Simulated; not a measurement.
# Er4Br5, PBE: a self-consistent calculation at fixed positions

Program: an electronic-structure code (development build), plane waves with its own PAW datasets. The cell is a known structure type with other elements put in, at an estimated volume. It was generated, and needn't be a real material.

## Input

Lengths are in Å, energies in eV and positions fractional. Keys for the starting density, mixing and convergence are left out.

```yaml
crystal:
  lattice:
    - [0.0, 3.790102, 0.0]
    - [8.741777, -1.895051, 0.0]
    - [1.809837, 0.0, -7.795781]
  atoms:
    - { symbol: Er, position: [0.6388, 0.2776, 0.9288] }
    - { symbol: Er, position: [0.3612, 0.7224, 0.0712] }
    - { symbol: Er, position: [0.0001, 0.0002, 0.1979] }
    - { symbol: Er, position: [0.9999, 0.9998, 0.8021] }
    - { symbol: Br, position: [0.5, 0.0, 0.5] }
    - { symbol: Br, position: [0.1722, 0.3444, 0.1755] }
    - { symbol: Br, position: [0.8278, 0.6556, 0.8245] }
    - { symbol: Br, position: [0.1678, 0.3356, 0.6553] }
    - { symbol: Br, position: [0.8322, 0.6644, 0.3447] }
kpoints:
  mp_grid: { grid: [5, 2, 3], shift: [0.5, 0.0, 0.0] }
magnetization:
  spin_polarized: false
scf:
  occupations: { method: fermi_dirac, width: 0.0669 }
  lower_state_search: "off"
hamiltonian:
  pseudopotentials: { kind: paw }
  xc: pbe
basis:
  ecutwfc: 420
```

## Result

- Free energy: -62272.3873 eV per cell, -6919.1541 eV per atom (its zero depends on the PAW datasets)
- Energy extrapolated to zero smearing: -62271.7493 eV per cell
- Valence electrons: 123
- k-points at the start of the run: 16
- Spin: not polarised

Electrons near each atom are the smooth valence density's integral over a sphere (radii in Å: Er 1.40, Br 1.40). The spheres may overlap, only waves up to 11 Å⁻¹ are summed, and the values aren't ionic charges.

| Atom | Electrons |
|---|---|
| Er 1 | 20.07 |
| Er 2 | 20.07 |
| Er 3 | 20.06 |
| Er 4 | 20.06 |
| Br 5 | 6.12 |
| Br 6 | 6.14 |
| Br 7 | 6.14 |
| Br 8 | 6.14 |
| Br 9 | 6.14 |

Long-wave Fourier components of the smooth valence density, as its integral over the cell times exp(-iG·r), in electrons:

| h k l | d, Å | Re | Im |
|---|---|---|---|
| 0 1 0 | 8.515 | 26.9 | 0.00 |
| 0 0 1 | 7.796 | 42.2 | 0.00 |
| 0 1 1 | 6.533 | 17.8 | 0.00 |
| 0 1 -1 | 5.195 | -14.0 | 0.00 |
| 0 2 0 | 4.258 | -1.13 | 0.00 |
| 0 2 1 | 4.152 | -25.8 | 0.00 |
| 0 0 2 | 3.898 | -9.07 | 0.00 |
| 0 1 2 | 3.893 | -7.76 | 0.00 |
| 1 0 0 | 3.700 | 15.2 | 0.00 |
| 1 -1 0 | 3.700 | 15.2 | 0.00 |
| 0 2 -1 | 3.425 | -15.3 | 0.00 |
| 1 0 1 | 3.408 | -15.8 | 0.00 |
| 1 -1 -1 | 3.408 | -15.8 | 0.00 |
| 1 0 -1 | 3.280 | 5.56 | 0.00 |

This state isn't known to be the ground state.
